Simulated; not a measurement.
# KF6RuRb2, PBE: a self-consistent calculation at fixed positions

Program: an electronic-structure code (development build), plane waves with its own PAW datasets. The cell is a crystal's, with a point defect. It was generated, and needn't be a real material.

## Input

Lengths are in Å, energies in eV and positions fractional. Keys for the starting density, mixing and convergence are left out.

```yaml
crystal:
  lattice:
    - [0.004766, 4.464239, 4.470651]
    - [4.477342, 0.002739, 4.472678]
    - [4.474614, 4.463538, 0.005467]
  atoms:
    - { symbol: K, position: [0.47129, 0.50829, 0.484787] }
    - { symbol: F, position: [0.78197, 0.235716, 0.238306] }
    - { symbol: F, position: [0.213253, 0.773073, 0.238066] }
    - { symbol: F, position: [0.210075, 0.756054, 0.782333] }
    - { symbol: F, position: [0.753271, 0.227041, 0.766118] }
    - { symbol: F, position: [0.190464, 0.246439, 0.800096] }
    - { symbol: F, position: [0.785432, 0.784134, 0.220526] }
    - { symbol: Ru, position: [0.98918, 0.001215, 0.010264] }
    - { symbol: Rb, position: [0.224019, 0.258287, 0.271068] }
    - { symbol: Rb, position: [0.738798, 0.751141, 0.762003] }
kpoints:
  mp_grid: { grid: [4, 4, 4], shift: [0.0, 0.0, 0.5] }
magnetization:
  spin_polarized: false
scf:
  occupations: { method: fermi_dirac }
  lower_state_search: "off"
hamiltonian:
  pseudopotentials: { kind: paw }
  xc: pbe
basis:
  ecutwfc: 420
```

## Result

- Free energy: -18807.7325 eV per cell, -1880.7732 eV per atom (its zero depends on the PAW datasets)
- Energy extrapolated to zero smearing: -18807.6057 eV per cell
- Valence electrons: 85
- k-points at the start of the run: 32
- Spin: not polarised

Electrons near each atom are the smooth valence density's integral over a sphere (radii in Å: K 1.40, F 0.96, Ru 1.40, Rb 1.40). The spheres may overlap, only waves up to 11 Å⁻¹ are summed, and the values aren't ionic charges.

| Atom | Electrons |
|---|---|
| K 1 | 8.01 |
| F 2 | 6.69 |
| F 3 | 6.71 |
| F 4 | 6.67 |
| F 5 | 6.67 |
| F 6 | 6.71 |
| F 7 | 6.74 |
| Ru 8 | 15.31 |
| Rb 9 | 7.44 |
| Rb 10 | 7.44 |

Long-wave Fourier components of the smooth valence density, as its integral over the cell times exp(-iG·r), in electrons:

| h k l | d, Å | Re | Im |
|---|---|---|---|
| 1 1 1 | 5.165 | 8.89 | -1.70 |
| 0 1 0 | 5.160 | 9.88 | 0.10 |
| 1 0 0 | 5.157 | 15.0 | 0.22 |
| 0 0 1 | 5.156 | 11.7 | -1.73 |
| 0 1 1 | 4.474 | 19.6 | -0.69 |
| 1 1 0 | 4.469 | 20.5 | 2.75 |
| 1 0 1 | 4.463 | 19.6 | 0.18 |
| 1 2 1 | 3.164 | 13.3 | 3.24 |
| 1 1 2 | 3.160 | 12.5 | -1.75 |
| 1 0 -1 | 3.159 | 14.9 | 2.72 |
| 2 1 1 | 3.159 | 13.6 | 1.65 |
| 1 -1 0 | 3.159 | 13.1 | 4.04 |
| 0 1 -1 | 3.156 | 13.7 | 1.64 |
| 1 2 2 | 2.699 | 2.45 | -1.80 |

This state isn't known to be the ground state.
